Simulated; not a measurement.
# Se4Au4, PBE: a self-consistent calculation at fixed positions

Program: an electronic-structure code (development build), plane waves with its own PAW datasets. The cell is strained, with displaced atoms. It was generated, and needn't be a real material.

## Input

Lengths are in Å, energies in eV and positions fractional. Keys for the starting density, mixing and convergence are left out.

```yaml
crystal:
  lattice:
    - [0.007197, 3.561005, 0.001441]
    - [6.196849, -1.768604, -0.045108]
    - [2.009537, 0.000535, -7.9871]
  atoms:
    - { symbol: Se, position: [0.319294, 0.660632, 0.28021] }
    - { symbol: Se, position: [0.637601, 0.329559, 0.679491] }
    - { symbol: Se, position: [0.429288, 0.835266, 0.747834] }
    - { symbol: Se, position: [0.628954, 0.193228, 0.276771] }
    - { symbol: Au, position: [0.299283, 0.685956, 0.030116] }
    - { symbol: Au, position: [0.744833, 0.288639, 0.97963] }
    - { symbol: Au, position: [0.973032, 0.06939, 0.73727] }
    - { symbol: Au, position: [0.002218, 0.93916, 0.275411] }
kpoints:
  mp_grid: { grid: [5, 3, 3], shift: [0.5, 0.0, 0.5] }
magnetization:
  spin_polarized: false
scf:
  occupations: { method: fermi_dirac }
  lower_state_search: "off"
hamiltonian:
  pseudopotentials: { kind: paw }
  xc: pbe
basis:
  ecutwfc: 420
```

## Result

- Free energy: -74469.6982 eV per cell, -9308.7123 eV per atom (its zero depends on the PAW datasets)
- Energy extrapolated to zero smearing: -74469.6744 eV per cell
- Valence electrons: 140
- k-points at the start of the run: 23
- Spin: not polarised

Electrons near each atom are the smooth valence density's integral over a sphere (radii in Å: Se 1.40, Au 1.40). The spheres may overlap, only waves up to 11 Å⁻¹ are summed, and the values aren't ionic charges.

| Atom | Electrons |
|---|---|
| Se 1 | 15.88 |
| Se 2 | 15.35 |
| Se 3 | 15.85 |
| Se 4 | 15.33 |
| Au 5 | 18.45 |
| Au 6 | 17.93 |
| Au 7 | 18.51 |
| Au 8 | 18.15 |

Long-wave Fourier components of the smooth valence density, as the integral over the cell of the density times exp(-iG·r), in electrons:

| h k l | d, Å | Re | Im |
|---|---|---|---|
| 0 0 1 | 7.973 | 18.6 | -1.88 |
| 0 1 0 | 6.002 | 17.7 | -3.19 |
| 0 1 1 | 5.505 | 5.06 | 7.71 |
| 0 1 -1 | 4.304 | -23.3 | -0.36 |
| 0 0 2 | 3.986 | -44.4 | -0.75 |
| 0 1 2 | 3.787 | -35.8 | 3.68 |
| 1 0 0 | 3.418 | -9.94 | 4.37 |
| 1 -1 0 | 3.410 | -30.8 | 8.11 |
| 1 0 1 | 3.225 | -12.6 | -6.41 |
| 1 -1 -1 | 3.220 | -17.3 | 5.86 |
| 0 2 1 | 3.075 | -35.7 | -2.92 |
| 1 0 -1 | 3.064 | 9.11 | 1.39 |
| 1 -1 1 | 3.057 | -19.5 | 10.2 |
| 0 2 0 | 3.001 | -26.5 | -2.01 |

This state isn't known to be the ground state.
